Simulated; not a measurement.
# K2U2Cu2S6, PBE: a self-consistent calculation at fixed positions

Program: an electronic-structure code (development build), plane waves with its own PAW datasets. The cell matches entry 4305439 of the Crystallography Open Database, at 1.004 times its volume per atom.

## Input

Lengths are in Å, energies in eV and positions fractional. Keys for the starting density, mixing and convergence are left out.

```yaml
crystal:
  lattice:
    - [1.98817057, 6.9561688, 0.0]
    - [1.98817057, -6.9561688, 0.0]
    - [0.0, 0.0, -10.30388136]
  atoms:
    - { symbol: K, position: [0.74254, 0.25746, 0.75], spin: 0.0 }
    - { symbol: K, position: [0.25746, 0.74254, 0.25], spin: 0.0 }
    - { symbol: U, position: [0.0, 0.0, 0.0], spin: 2.0 }
    - { symbol: U, position: [0.0, 0.0, 0.5], spin: 2.0 }
    - { symbol: Cu, position: [0.46512, 0.53488, 0.75], spin: 1.0 }
    - { symbol: Cu, position: [0.53488, 0.46512, 0.25], spin: 1.0 }
    - { symbol: S, position: [0.0628, 0.9372, 0.75], spin: 0.0 }
    - { symbol: S, position: [0.9372, 0.0628, 0.25], spin: 0.0 }
    - { symbol: S, position: [0.3746, 0.6254, 0.93955], spin: 0.0 }
    - { symbol: S, position: [0.6254, 0.3746, 0.43955], spin: 0.0 }
    - { symbol: S, position: [0.6254, 0.3746, 0.06045], spin: 0.0 }
    - { symbol: S, position: [0.3746, 0.6254, 0.56045], spin: 0.0 }
kpoints:
  mp_grid: { grid: [5, 5, 2], shift: [0.0, 0.0, 0.0] }
magnetization:
  spin_polarized: true
scf:
  occupations: { method: fermi_dirac }
  lower_state_search: "off"
hamiltonian:
  pseudopotentials: { kind: paw }
  xc: pbe
basis:
  ecutwfc: 420
```

## Result

- Free energy: -49934.1319 eV per cell, -4161.1777 eV per atom (its zero depends on the PAW datasets)
- Energy extrapolated to zero smearing: -49933.9505 eV per cell
- Valence electrons: 120
- k-points at the start of the run: 18
- Spin: collinear
- Total spin moment of the cell: about 4.0 μB

Electrons near each atom are the smooth valence density's integral over a sphere (radii in Å: K 1.40, U 1.40, Cu 1.40, S 1.32). The spheres may overlap, only waves up to 11 Å⁻¹ are summed, and the values aren't ionic charges. The spin moments are the program's own, from other spheres that don't overlap.

| Atom | Electrons | Spin moment, μB |
|---|---|---|
| K 1 | 7.83 | 0.00 |
| K 2 | 7.83 | 0.00 |
| U 3 | 10.93 | 1.86 |
| U 4 | 10.93 | 1.86 |
| Cu 5 | 18.68 | -0.03 |
| Cu 6 | 18.68 | -0.03 |
| S 7 | 5.46 | -0.04 |
| S 8 | 5.46 | -0.04 |
| S 9 | 5.41 | -0.04 |
| S 10 | 5.41 | -0.04 |
| S 11 | 5.41 | -0.04 |
| S 12 | 5.41 | -0.04 |

Long-wave Fourier components of the smooth valence density, as the integral over the cell of the density times exp(-iG·r), in electrons:

| h k l | d, Å | Re | Im |
|---|---|---|---|
| 1 -1 0 | 6.956 | 47.1 | 0.00 |
| 1 -1 1 | 5.765 | -13.8 | 0.00 |
| 1 -1 -1 | 5.765 | 13.8 | 0.00 |
| 0 0 2 | 5.152 | -24.5 | 0.00 |
| 1 -1 2 | 4.140 | -6.05 | 0.00 |
| 1 -1 -2 | 4.140 | -6.05 | 0.00 |
| 0 1 0 | 3.823 | -20.2 | 0.00 |
| 1 0 0 | 3.823 | -20.2 | 0.00 |
| 0 1 1 | 3.584 | -1.43 | 0.00 |
| 0 1 -1 | 3.584 | 1.43 | 0.00 |
| 1 0 1 | 3.584 | 1.43 | 0.00 |
| 1 0 -1 | 3.584 | -1.43 | 0.00 |
| 2 -2 0 | 3.478 | 31.3 | 0.00 |
| 2 -2 1 | 3.295 | -19.1 | 0.00 |

This state isn't known to be the ground state. An open f shell has many self-consistent states, and a run often ends in a higher one.
